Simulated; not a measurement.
# MnK3O4, a composed functional: a self-consistent calculation at fixed positions

Program: an electronic-structure code (development build), plane waves with its own PAW datasets. The cell is a known structure type with other elements put in, at an estimated volume. It was generated, and needn't be a real material.

## Input

Lengths are in Å, energies in eV and positions fractional. Keys for the starting density, mixing and convergence are left out.

```yaml
crystal:
  lattice:
    - [-2.95585744, 2.95585744, 4.04249665]
    - [2.95585744, -2.95585744, 4.04249665]
    - [2.95585744, 2.95585744, -4.04249665]
  atoms:
    - { symbol: Mn, position: [0.0, 0.0, 0.0] }
    - { symbol: K, position: [0.75, 0.25, 0.5] }
    - { symbol: K, position: [0.25, 0.75, 0.5] }
    - { symbol: O, position: [0.2653, 0.2653, 0.3406] }
    - { symbol: O, position: [0.7347, 0.0753, 0.0] }
    - { symbol: O, position: [0.9247, 0.9247, 0.6594] }
    - { symbol: O, position: [0.0753, 0.7347, 0.0] }
    - { symbol: K, position: [0.5, 0.5, 0.0] }
kpoints:
  mp_grid: { grid: [4, 4, 4], shift: [0.5, 0.5, 0.5] }
magnetization:
  spin_polarized: false
scf:
  occupations: { method: fermi_dirac }
  lower_state_search: "off"
hamiltonian:
  pseudopotentials: { kind: paw }
  xc: { exchange: { rpw86: 0.55, b88: 0.45 }, correlation: pbe }
basis:
  ecutwfc: 420
```

## Result

- Free energy: -10850.7667 eV per cell, -1356.3458 eV per atom (its zero depends on the PAW datasets)
- Energy extrapolated to zero smearing: -10850.6531 eV per cell
- Valence electrons: 66
- k-points at the start of the run: 11
- Spin: not polarised

Electrons near each atom are the smooth valence density's integral over a sphere (radii in Å: Mn 1.40, K 1.40, O 0.95). The spheres may overlap, only waves up to 11 Å⁻¹ are summed, and the values aren't ionic charges.

| Atom | Electrons |
|---|---|
| Mn 1 | 18.51 |
| K 2 | 7.94 |
| K 3 | 7.94 |
| O 4 | 5.77 |
| O 5 | 5.77 |
| O 6 | 5.77 |
| O 7 | 5.77 |
| K 8 | 7.83 |

Long-wave Fourier components of the smooth valence density, as its integral over the cell times exp(-iG·r), in electrons:

| h k l | d, Å | Re | Im |
|---|---|---|---|
| 0 1 0 | 4.772 | 14.5 | 0.00 |
| 0 1 -1 | 4.772 | 14.5 | 0.00 |
| 1 0 0 | 4.772 | 14.5 | 0.00 |
| 1 0 -1 | 4.772 | 14.5 | 0.00 |
| 0 0 1 | 4.180 | 10.3 | 0.00 |
| 1 -1 0 | 4.180 | 10.3 | 0.00 |
| 1 1 -1 | 4.043 | 13.1 | 0.00 |
| 1 -1 1 | 2.956 | 15.4 | 0.00 |
| 1 -1 -1 | 2.956 | 15.4 | 0.00 |
| 0 2 -1 | 2.906 | 26.2 | -12.8 |
| 1 1 0 | 2.906 | 26.2 | 12.8 |
| 1 1 -2 | 2.906 | 26.2 | 12.8 |
| 2 0 -1 | 2.906 | 26.2 | -12.8 |
| 0 1 1 | 2.513 | 1.47 | 6.60 |

This state isn't known to be the ground state.
